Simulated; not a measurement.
# Lu4In4Rh4, PBE: a self-consistent calculation at fixed positions

Program: an electronic-structure code (development build), plane waves with its own PAW datasets. The cell matches entry 1534746 of the Crystallography Open Database, at 1.006 times its volume per atom.

## Input

Lengths are in Å, energies in eV and positions fractional. Keys for the starting density, mixing and convergence are left out.

```yaml
crystal:
  lattice:
    - [6.917204, 0.0, 0.0]
    - [0.0, 4.139701, 0.0]
    - [0.0, 0.0, 8.499453]
  atoms:
    - { symbol: Lu, position: [0.03837, 0.25, 0.82488] }
    - { symbol: Lu, position: [0.46163, 0.75, 0.32488] }
    - { symbol: Lu, position: [0.53837, 0.25, 0.67512] }
    - { symbol: Lu, position: [0.96163, 0.75, 0.17512] }
    - { symbol: In, position: [0.14215, 0.25, 0.44103] }
    - { symbol: In, position: [0.35785, 0.75, 0.94103] }
    - { symbol: In, position: [0.64215, 0.25, 0.05897] }
    - { symbol: In, position: [0.85785, 0.75, 0.55897] }
    - { symbol: Rh, position: [0.74589, 0.25, 0.36541] }
    - { symbol: Rh, position: [0.75411, 0.75, 0.86541] }
    - { symbol: Rh, position: [0.24589, 0.25, 0.13459] }
    - { symbol: Rh, position: [0.25411, 0.75, 0.63459] }
kpoints:
  mp_grid: { grid: [3, 4, 2], shift: [0.5, 0.5, 0.5] }
magnetization:
  spin_polarized: false
scf:
  occupations: { method: fermi_dirac }
  lower_state_search: "off"
hamiltonian:
  pseudopotentials: { kind: paw }
  xc: pbe
basis:
  ecutwfc: 420
```

## Result

- Free energy: -106941.1125 eV per cell, -8911.7594 eV per atom (its zero depends on the PAW datasets)
- Energy extrapolated to zero smearing: -106941.0059 eV per cell
- Valence electrons: 220
- k-points at the start of the run: 4
- Spin: not polarised

Electrons near each atom are the smooth valence density's integral over a sphere (radii in Å: Lu 1.40, In 1.40, Rh 1.40). The spheres may overlap, only waves up to 11 Å⁻¹ are summed, and the values aren't ionic charges.

| Atom | Electrons |
|---|---|
| Lu 1 | 22.88 |
| Lu 2 | 22.88 |
| Lu 3 | 22.88 |
| Lu 4 | 22.88 |
| In 5 | 11.67 |
| In 6 | 11.67 |
| In 7 | 11.67 |
| In 8 | 11.67 |
| Rh 9 | 16.36 |
| Rh 10 | 16.36 |
| Rh 11 | 16.36 |
| Rh 12 | 16.36 |

Long-wave Fourier components of the smooth valence density, as its integral over the cell times exp(-iG·r), in electrons:

| h k l | d, Å | Re | Im |
|---|---|---|---|
| 1 0 1 | 5.365 | 14.3 | 0.00 |
| 1 0 -1 | 5.365 | 14.3 | 0.00 |
| 0 0 2 | 4.250 | -25.7 | 0.00 |
| 0 1 1 | 3.722 | 17.7 | 0.00 |
| 0 1 -1 | 3.722 | -17.7 | 0.00 |
| 1 0 2 | 3.621 | -16.0 | 0.00 |
| 1 0 -2 | 3.621 | 16.0 | 0.00 |
| 2 0 0 | 3.459 | 10.4 | 0.00 |
| 1 1 1 | 3.277 | -14.7 | 0.00 |
| 1 1 -1 | 3.277 | -14.7 | 0.00 |
| 1 -1 1 | 3.277 | 14.7 | 0.00 |
| 1 -1 -1 | 3.277 | 14.7 | 0.00 |
| 2 0 1 | 3.204 | 16.3 | 0.00 |
| 2 0 -1 | 3.204 | -16.3 | 0.00 |

This state isn't known to be the ground state.
